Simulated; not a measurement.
# Nd2Cl2O4H4, PBE: a self-consistent calculation at fixed positions

Program: an electronic-structure code (development build), plane waves with its own PAW datasets. The cell is a known structure type with other elements put in, then strained and with its atoms displaced. It was generated, and needn't be a real material.

## Input

Lengths are in Å, energies in eV and positions fractional. Keys for the starting density, mixing and convergence are left out.

```yaml
crystal:
  lattice:
    - [6.157382, -0.006715, 0.001443]
    - [-0.004097, 3.770787, 0.003997]
    - [-2.472203, 0.009345, 6.265249]
  atoms:
    - { symbol: Nd, position: [0.296252, 0.255183, 0.121927] }
    - { symbol: Nd, position: [0.699387, 0.737961, 0.878527] }
    - { symbol: Cl, position: [0.238525, 0.75849, 0.437322] }
    - { symbol: Cl, position: [0.757979, 0.264413, 0.563914] }
    - { symbol: O, position: [0.095537, 0.737754, 0.913437] }
    - { symbol: O, position: [0.899459, 0.245665, 0.085025] }
    - { symbol: H, position: [0.110627, 0.758118, 0.784337] }
    - { symbol: H, position: [0.88384, 0.24238, 0.223655] }
    - { symbol: O, position: [0.565166, 0.750432, 0.167439] }
    - { symbol: O, position: [0.429686, 0.242589, 0.839453] }
    - { symbol: H, position: [0.696151, 0.743771, 0.311436] }
    - { symbol: H, position: [0.298128, 0.270917, 0.70656] }
kpoints:
  mp_grid: { grid: [3, 5, 3], shift: [0.0, 0.5, 0.0] }
magnetization:
  spin_polarized: false
scf:
  occupations: { method: fermi_dirac }
  lower_state_search: "off"
hamiltonian:
  pseudopotentials: { kind: paw }
  xc: pbe
basis:
  ecutwfc: 420
```

## Result

- Free energy: -19164.7233 eV per cell, -1597.0603 eV per atom (its zero depends on the PAW datasets)
- Energy extrapolated to zero smearing: -19164.1129 eV per cell
- Valence electrons: 70
- k-points at the start of the run: 23
- Spin: not polarised

Electrons near each atom are the smooth valence density's integral over a sphere (radii in Å: Nd 1.40, Cl 1.28, O 0.95, H 0.66). The spheres may overlap, only waves up to 11 Å⁻¹ are summed, and the values aren't ionic charges.

| Atom | Electrons |
|---|---|
| Nd 1 | 11.54 |
| Nd 2 | 11.53 |
| Cl 3 | 6.25 |
| Cl 4 | 6.25 |
| O 5 | 5.95 |
| O 6 | 5.89 |
| H 7 | 1.21 |
| H 8 | 1.03 |
| O 9 | 5.84 |
| O 10 | 5.89 |
| H 11 | 0.95 |
| H 12 | 1.05 |

Long-wave Fourier components of the smooth valence density, as the integral over the cell of the density times exp(-iG·r), in electrons:

| h k l | d, Å | Re | Im |
|---|---|---|---|
| 0 0 1 | 6.266 | 20.6 | -0.04 |
| 1 0 0 | 5.728 | -6.20 | -0.10 |
| 1 0 -1 | 5.307 | 6.50 | -0.22 |
| 0 1 0 | 3.771 | -1.12 | 0.00 |
| 1 0 1 | 3.618 | -7.09 | -0.04 |
| 1 0 -2 | 3.306 | 7.65 | 0.19 |
| 0 1 1 | 3.234 | -4.09 | -0.82 |
| 0 1 -1 | 3.228 | 3.14 | 0.31 |
| 1 -1 0 | 3.151 | 4.36 | -0.53 |
| 1 1 0 | 3.148 | -4.58 | -0.67 |
| 0 0 2 | 3.133 | 4.11 | 0.34 |
| 1 -1 -1 | 3.078 | 3.17 | 0.68 |
| 1 1 -1 | 3.070 | -4.36 | 0.84 |
| 2 0 -1 | 3.064 | 0.80 | 0.24 |

This state isn't known to be the ground state. Spin polarisation was switched off, and a magnetic state may lie much lower.
